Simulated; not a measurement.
# I2F2Cl2, PBE0: a self-consistent calculation at fixed positions

Program: an electronic-structure code (development build), plane waves with its own PAW datasets. The cell is a known structure type with other elements put in, at an estimated volume. It was generated, and needn't be a real material.

## Input

Lengths are in Å, energies in eV and positions fractional. Keys for the starting density, mixing and convergence are left out.

```yaml
crystal:
  lattice:
    - [4.073719, 0.0, 0.0]
    - [0.0, 3.633045, 0.0]
    - [0.0, 0.0, 8.701803]
  atoms:
    - { symbol: I, position: [0.0, 0.5, 0.113] }
    - { symbol: I, position: [0.5, 0.0, 0.887] }
    - { symbol: F, position: [0.0, 0.0, 0.98] }
    - { symbol: F, position: [0.5, 0.5, 0.02] }
    - { symbol: Cl, position: [0.0, 0.0, 0.336] }
    - { symbol: Cl, position: [0.5, 0.5, 0.664] }
kpoints:
  mp_grid: { grid: [3, 3, 1], shift: [0, 0, 0] }
magnetization:
  spin_polarized: false
scf:
  occupations: { method: fermi_dirac, width: 0.0476 }
hamiltonian:
  pseudopotentials: { kind: paw }
  xc: pbe0
basis:
  ecutwfc: 420
```

## Result

The hybrid ran on the mesh above. Its free energy and density were then corrected to a 5×5×2 mesh, by adding the change that a PBE run showed between the two meshes.

- Free energy: -18796.9510 eV per cell, -3132.8252 eV per atom (its zero depends on the PAW datasets)
- Valence electrons: 62
- k-points at the start of the run: 4
- Spin: not polarised

Electrons near each atom are the smooth valence density's integral over a sphere (radii in Å: I 1.40, F 0.96, Cl 1.28). The spheres may overlap, only waves up to 11 Å⁻¹ are summed, and the values aren't ionic charges.

| Atom | Electrons |
|---|---|
| I 1 | 15.18 |
| I 2 | 15.18 |
| F 3 | 6.86 |
| F 4 | 6.86 |
| Cl 5 | 6.15 |
| Cl 6 | 6.15 |

Long-wave Fourier components of the smooth valence density, as its integral over the cell times exp(-iG·r), in electrons:

| h k l | d, Å | Re | Im |
|---|---|---|---|
| 0 0 1 | 8.702 | 30.4 | 0.00 |
| 0 0 2 | 4.351 | 10.9 | 0.00 |
| 1 0 1 | 3.689 | 0.00 | -21.2 |
| 1 0 -1 | 3.689 | 0.00 | 21.2 |
| 0 1 1 | 3.353 | 0.00 | 8.82 |
| 0 1 -1 | 3.353 | 0.00 | -8.82 |
| 1 0 2 | 2.974 | 0.00 | -10.9 |
| 1 0 -2 | 2.974 | 0.00 | 10.9 |
| 0 0 3 | 2.901 | 6.22 | 0.00 |
| 0 1 2 | 2.789 | 0.00 | 26.8 |
| 0 1 -2 | 2.789 | 0.00 | -26.8 |
| 1 1 0 | 2.711 | -2.34 | 0.00 |
| 1 -1 0 | 2.711 | -2.34 | 0.00 |
| 1 1 1 | 2.589 | -6.26 | 0.00 |

This state isn't known to be the ground state.
